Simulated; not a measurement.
# Pd3Sc, a composed functional: a self-consistent calculation at fixed positions

Program: an electronic-structure code (development build), plane waves with its own PAW datasets. The cell is a known structure type with other elements put in, at an estimated volume. It was generated, and needn't be a real material.

## Input

Lengths are in Å, energies in eV and positions fractional. Keys for the starting density, mixing and convergence are left out.

```yaml
crystal:
  lattice:
    - [3.879822, 0.0, 0.0]
    - [0.0, 3.879822, 0.0]
    - [0.0, 0.0, 3.879822]
  atoms:
    - { symbol: Pd, position: [0.0, 0.5, 0.5] }
    - { symbol: Pd, position: [0.5, 0.0, 0.5] }
    - { symbol: Pd, position: [0.5, 0.5, 0.0] }
    - { symbol: Sc, position: [0.0, 0.0, 0.0] }
kpoints:
  mp_grid: { grid: [5, 5, 5], shift: [0.5, 0.5, 0.5] }
magnetization:
  spin_polarized: false
scf:
  occupations: { method: fermi_dirac, width: 0.0458 }
  lower_state_search: "off"
hamiltonian:
  pseudopotentials: { kind: paw }
  xc: { exchange: r2scan, correlation: pbesol }
basis:
  ecutwfc: 500
```

## Result

- Free energy: -23129.3284 eV per cell, -5782.3321 eV per atom (its zero depends on the PAW datasets)
- Energy extrapolated to zero smearing: -23129.3210 eV per cell
- Valence electrons: 65
- k-points at the start of the run: 10
- Spin: not polarised

Electrons near each atom are the smooth valence density's integral over a sphere (radii in Å: Pd 1.40, Sc 1.40). The spheres may overlap, only waves up to 11 Å⁻¹ are summed, and the values aren't ionic charges.

| Atom | Electrons |
|---|---|
| Pd 1 | 17.59 |
| Pd 2 | 17.59 |
| Pd 3 | 17.59 |
| Sc 4 | 9.79 |

Long-wave Fourier components of the smooth valence density, as its integral over the cell times exp(-iG·r), in electrons:

| h k l | d, Å | Re | Im |
|---|---|---|---|
| 0 0 1 | 3.880 | -6.21 | 0.00 |
| 0 1 0 | 3.880 | -6.21 | 0.00 |
| 1 0 0 | 3.880 | -6.21 | 0.00 |
| 0 1 1 | 2.743 | -5.04 | 0.00 |
| 0 1 -1 | 2.743 | -5.04 | 0.00 |
| 1 0 1 | 2.743 | -5.04 | 0.00 |
| 1 0 -1 | 2.743 | -5.04 | 0.00 |
| 1 1 0 | 2.743 | -5.04 | 0.00 |
| 1 -1 0 | 2.743 | -5.04 | 0.00 |
| 1 1 1 | 2.240 | 30.7 | 0.00 |
| 1 1 -1 | 2.240 | 30.7 | 0.00 |
| 1 -1 1 | 2.240 | 30.7 | 0.00 |
| 1 -1 -1 | 2.240 | 30.7 | 0.00 |
| 0 0 2 | 1.940 | 25.1 | 0.00 |

This state isn't known to be the ground state.
